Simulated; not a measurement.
# Nb2Ga6, a composed functional: a self-consistent calculation at fixed positions

Program: an electronic-structure code (development build), plane waves with its own PAW datasets. The cell is a known structure type with other elements put in, at an estimated volume. It was generated, and needn't be a real material.

## Input

Lengths are in Å, energies in eV and positions fractional. Keys for the starting density, mixing and convergence are left out.

```yaml
crystal:
  lattice:
    - [5.855642, 0.0, 0.0]
    - [-2.927821, 5.071139, 0.0]
    - [0.0, 0.0, 4.671198]
  atoms:
    - { symbol: Nb, position: [0.3333, 0.6667, 0.25] }
    - { symbol: Nb, position: [0.6666, 0.3333, 0.75] }
    - { symbol: Ga, position: [0.833, 0.666, 0.25] }
    - { symbol: Ga, position: [0.167, 0.833, 0.75] }
    - { symbol: Ga, position: [0.334, 0.167, 0.25] }
    - { symbol: Ga, position: [0.167, 0.334, 0.75] }
    - { symbol: Ga, position: [0.833, 0.167, 0.25] }
    - { symbol: Ga, position: [0.666, 0.833, 0.75] }
kpoints:
  mp_grid: { grid: [4, 4, 4], shift: [0.0, 0.0, 0.5] }
magnetization:
  spin_polarized: false
scf:
  occupations: { method: fermi_dirac, width: 0.0244 }
  lower_state_search: "off"
hamiltonian:
  pseudopotentials: { kind: paw }
  xc: { exchange: { rpbe: 0.17, slater: 0.83 }, correlation: vwn5 }
basis:
  ecutwfc: 420
```

## Result

- Free energy: -31303.5655 eV per cell, -3912.9457 eV per atom (its zero depends on the PAW datasets)
- Energy extrapolated to zero smearing: -31303.5584 eV per cell
- Valence electrons: 104
- k-points at the start of the run: 14
- Spin: not polarised

Electrons near each atom are the smooth valence density's integral over a sphere (radii in Å: Nb 1.40, Ga 1.40). The spheres may overlap, only waves up to 11 Å⁻¹ are summed, and the values aren't ionic charges.

| Atom | Electrons |
|---|---|
| Nb 1 | 11.22 |
| Nb 2 | 11.22 |
| Ga 3 | 12.06 |
| Ga 4 | 12.06 |
| Ga 5 | 12.06 |
| Ga 6 | 12.06 |
| Ga 7 | 12.06 |
| Ga 8 | 12.06 |

Long-wave Fourier components of the smooth valence density, as the integral over the cell of the density times exp(-iG·r), in electrons:

| h k l | d, Å | Re | Im |
|---|---|---|---|
| 0 1 0 | 5.071 | 0.92 | 0.00 |
| 1 0 0 | 5.071 | 0.91 | 0.00 |
| 1 -1 0 | 5.071 | 0.91 | 0.00 |
| 0 1 1 | 3.436 | -3.52 | 0.00 |
| 0 1 -1 | 3.436 | 3.52 | 0.00 |
| 1 0 1 | 3.436 | 3.53 | 0.00 |
| 1 0 -1 | 3.436 | -3.53 | 0.00 |
| 1 -1 1 | 3.436 | -3.53 | 0.00 |
| 1 -1 -1 | 3.436 | 3.53 | 0.00 |
| 1 1 0 | 2.928 | -4.73 | 0.00 |
| 1 -2 0 | 2.928 | -4.73 | 0.00 |
| 2 -1 0 | 2.928 | -4.73 | 0.01 |
| 0 2 0 | 2.536 | -30.2 | 0.00 |
| 2 0 0 | 2.536 | -30.2 | 0.00 |

This state isn't known to be the ground state.
